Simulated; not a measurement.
# Ru2Sn2Dy, r2SCAN: a self-consistent calculation at fixed positions

Program: an electronic-structure code (development build), plane waves with its own PAW datasets. The cell is a known structure type with other elements put in, then strained and with its atoms displaced. It was generated, and needn't be a real material.

## Input

Lengths are in Å, energies in eV and positions fractional. Keys for the starting density, mixing and convergence are left out.

```yaml
crystal:
  lattice:
    - [1.2e-05, 4.164902, -0.050159]
    - [4.228615, 1.2e-05, -0.02557]
    - [2.145885, 2.144389, -5.354482]
  atoms:
    - { symbol: Ru, position: [0.785252, 0.257, 0.503237] }
    - { symbol: Ru, position: [0.209336, 0.742253, 0.503212] }
    - { symbol: Sn, position: [0.36614, 0.370603, 0.254374] }
    - { symbol: Sn, position: [0.667028, 0.615056, 0.765565] }
    - { symbol: Dy, position: [0.967094, 0.944779, 0.01561] }
kpoints:
  mp_grid: { grid: [5, 5, 4], shift: [0.0, 0.5, 0.0] }
magnetization:
  spin_polarized: false
scf:
  occupations: { method: fermi_dirac }
  lower_state_search: standard
hamiltonian:
  pseudopotentials: { kind: paw }
  xc: r2scan
basis:
  ecutwfc: 500
```

## Result

- Free energy: -34470.7663 eV per cell, -6894.1533 eV per atom (its zero depends on the PAW datasets)
- Energy extrapolated to zero smearing: -34470.5784 eV per cell
- Valence electrons: 80
- k-points at the start of the run: 51
- Spin: not polarised

Electrons near each atom are the smooth valence density's integral over a sphere (radii in Å: Ru 1.40, Sn 1.40, Dy 1.40). The spheres may overlap, only waves up to 11 Å⁻¹ are summed, and the values aren't ionic charges.

| Atom | Electrons |
|---|---|
| Ru 1 | 15.56 |
| Ru 2 | 15.66 |
| Sn 3 | 13.03 |
| Sn 4 | 13.09 |
| Dy 5 | 17.85 |

Long-wave Fourier components of the smooth valence density, as its integral over the cell times exp(-iG·r), in electrons:

| h k l | d, Å | Re | Im |
|---|---|---|---|
| 0 0 1 | 5.315 | -9.68 | -1.15 |
| 0 1 1 | 3.945 | 1.15 | 3.93 |
| 0 1 0 | 3.913 | -1.45 | 4.44 |
| 1 0 1 | 3.909 | -7.16 | 4.39 |
| 1 0 0 | 3.846 | 8.50 | 4.32 |
| 1 -1 0 | 2.967 | 9.28 | -4.43 |
| 1 1 1 | 2.967 | 8.59 | 3.60 |
| 0 1 2 | 2.732 | 20.8 | 1.03 |
| 1 0 2 | 2.731 | 23.6 | -1.75 |
| 0 1 -1 | 2.700 | 21.2 | 6.10 |
| 1 0 -1 | 2.668 | 18.4 | 2.84 |
| 0 0 2 | 2.658 | 13.8 | -1.09 |
| 1 1 2 | 2.619 | 29.8 | 3.07 |
| 1 -1 1 | 2.600 | 30.4 | -3.38 |

This state isn't known to be the ground state.
